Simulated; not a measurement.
# FePt2Cl2, LC-ωPBE: a self-consistent calculation at fixed positions

Program: an electronic-structure code (development build), plane waves with its own PAW datasets. The cell is a known structure type with other elements put in, at an estimated volume. It was generated, and needn't be a real material.

## Input

Lengths are in Å, energies in eV and positions fractional. Keys for the starting density, mixing and convergence are left out.

```yaml
crystal:
  lattice:
    - [4.14608517, 4.20223701, 0.0]
    - [4.14608517, -4.20223701, 0.0]
    - [0.0, 0.0, -4.01456036]
  atoms:
    - { symbol: Fe, position: [0.0, 0.0, 0.0], spin: 4.0 }
    - { symbol: Pt, position: [0.25, 0.75, 0.0] }
    - { symbol: Pt, position: [0.75, 0.25, 0.0] }
    - { symbol: Cl, position: [0.226, 0.226, 0.5] }
    - { symbol: Cl, position: [0.774, 0.774, 0.5] }
kpoints:
  mp_grid: { grid: [2, 2, 3], shift: [0, 0, 0] }
magnetization:
  spin_polarized: true
scf:
  occupations: { method: methfessel_paxton, width: 0.1172 }
hamiltonian:
  pseudopotentials: { kind: paw }
  xc: lc_wpbe
basis:
  ecutwfc: 420
```

## Result

The hybrid ran on the mesh above. Its free energy and density were then corrected to a 3×3×5 mesh, by adding the change that a PBE run showed between the two meshes.

- Free energy: -31660.0067 eV per cell, -6332.0013 eV per atom (its zero depends on the PAW datasets)
- Valence electrons: 66
- k-points at the start of the run: 6
- Spin: collinear
- Total spin moment of the cell: about 3.8 μB

Electrons near each atom are the smooth valence density's integral over a sphere (radii in Å: Fe 1.40, Pt 1.40, Cl 1.28). The spheres may overlap, only waves up to 11 Å⁻¹ are summed, and the values aren't ionic charges. The spin moments are the program's own, from other spheres that don't overlap.

| Atom | Electrons | Spin moment, μB |
|---|---|---|
| Fe 1 | 16.13 | 2.91 |
| Pt 2 | 16.87 | 0.32 |
| Pt 3 | 16.87 | 0.32 |
| Cl 4 | 6.13 | -0.02 |
| Cl 5 | 6.13 | -0.02 |

Long-wave Fourier components of the smooth valence density, as its integral over the cell times exp(-iG·r), in electrons:

| h k l | d, Å | Re | Im |
|---|---|---|---|
| 0 1 0 | 5.903 | 16.3 | 0.00 |
| 1 0 0 | 5.903 | 16.3 | 0.00 |
| 1 -1 0 | 4.202 | -4.39 | 0.00 |
| 1 1 0 | 4.146 | 30.9 | 0.00 |
| 0 0 1 | 4.015 | 30.0 | 0.00 |
| 0 1 1 | 3.320 | 10.9 | 0.00 |
| 0 1 -1 | 3.320 | 10.9 | 0.00 |
| 1 0 1 | 3.320 | 10.9 | 0.00 |
| 1 0 -1 | 3.320 | 10.9 | 0.00 |
| 0 2 0 | 2.951 | -16.9 | 0.00 |
| 2 0 0 | 2.951 | -16.9 | 0.00 |
| 1 -1 1 | 2.903 | -16.8 | 0.00 |
| 1 -1 -1 | 2.903 | -16.8 | 0.00 |
| 1 1 1 | 2.884 | 38.7 | 0.00 |

This state isn't known to be the ground state.
